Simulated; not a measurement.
# Cs2Br6N, r2SCAN: a self-consistent calculation at fixed positions

Program: an electronic-structure code (development build), plane waves with its own PAW datasets. The cell is a known structure type with other elements put in, then strained and with its atoms displaced. It was generated, and needn't be a real material.

## Input

Lengths are in Å, energies in eV and positions fractional. Keys for the starting density, mixing and convergence are left out.

```yaml
crystal:
  lattice:
    - [-0.004882, 5.584698, 5.565892]
    - [5.546098, 0.002261, 5.558749]
    - [5.564936, 5.596392, -0.016577]
  atoms:
    - { symbol: Cs, position: [0.246712, 0.253666, 0.256459] }
    - { symbol: Cs, position: [0.723189, 0.746925, 0.771973] }
    - { symbol: Br, position: [0.783585, 0.250603, 0.227982] }
    - { symbol: Br, position: [0.247399, 0.771473, 0.221847] }
    - { symbol: Br, position: [0.243817, 0.768458, 0.733546] }
    - { symbol: Br, position: [0.759603, 0.255381, 0.753176] }
    - { symbol: Br, position: [0.242761, 0.278869, 0.753583] }
    - { symbol: Br, position: [0.740535, 0.763518, 0.253961] }
    - { symbol: "N", position: [0.992635, 0.995216, 0.019619] }
kpoints:
  mp_grid: { grid: [3, 3, 3], shift: [0.0, 0.0, 0.5] }
magnetization:
  spin_polarized: false
scf:
  occupations: { method: fermi_dirac }
  lower_state_search: "off"
hamiltonian:
  pseudopotentials: { kind: paw }
  xc: r2scan
basis:
  ecutwfc: 500
```

## Result

- Free energy: -28515.5431 eV per cell, -3168.3937 eV per atom (its zero depends on the PAW datasets)
- Energy extrapolated to zero smearing: -28515.4128 eV per cell
- Valence electrons: 65
- k-points at the start of the run: 14
- Spin: not polarised

Electrons near each atom are the smooth valence density's integral over a sphere (radii in Å: Cs 1.40, Br 1.40, N 1.02). The spheres may overlap, only waves up to 11 Å⁻¹ are summed, and the values aren't ionic charges.

| Atom | Electrons |
|---|---|
| Cs 1 | 6.67 |
| Cs 2 | 6.67 |
| Br 3 | 5.86 |
| Br 4 | 5.87 |
| Br 5 | 5.86 |
| Br 6 | 5.87 |
| Br 7 | 5.86 |
| Br 8 | 5.85 |
| N 9 | 3.99 |

Long-wave Fourier components of the smooth valence density, as its integral over the cell times exp(-iG·r), in electrons:

| h k l | d, Å | Re | Im |
|---|---|---|---|
| 0 0 1 | 6.453 | 6.44 | -0.38 |
| 1 0 0 | 6.435 | 5.30 | -0.06 |
| 1 1 1 | 6.427 | 4.89 | -0.12 |
| 0 1 0 | 6.424 | 4.88 | 0.08 |
| 1 0 1 | 5.589 | 2.70 | -0.32 |
| 1 1 0 | 5.571 | 2.62 | -2.66 |
| 0 1 1 | 5.558 | 2.62 | -1.70 |
| 0 1 -1 | 3.949 | 4.43 | 2.16 |
| 1 1 2 | 3.946 | 4.44 | -3.71 |
| 1 0 -1 | 3.943 | 4.37 | 2.54 |
| 2 1 1 | 3.942 | 4.18 | 0.85 |
| 1 -1 0 | 3.936 | 4.36 | 2.15 |
| 1 2 1 | 3.926 | 4.58 | 1.72 |
| 1 0 2 | 3.373 | 0.98 | -0.88 |

This state isn't known to be the ground state.
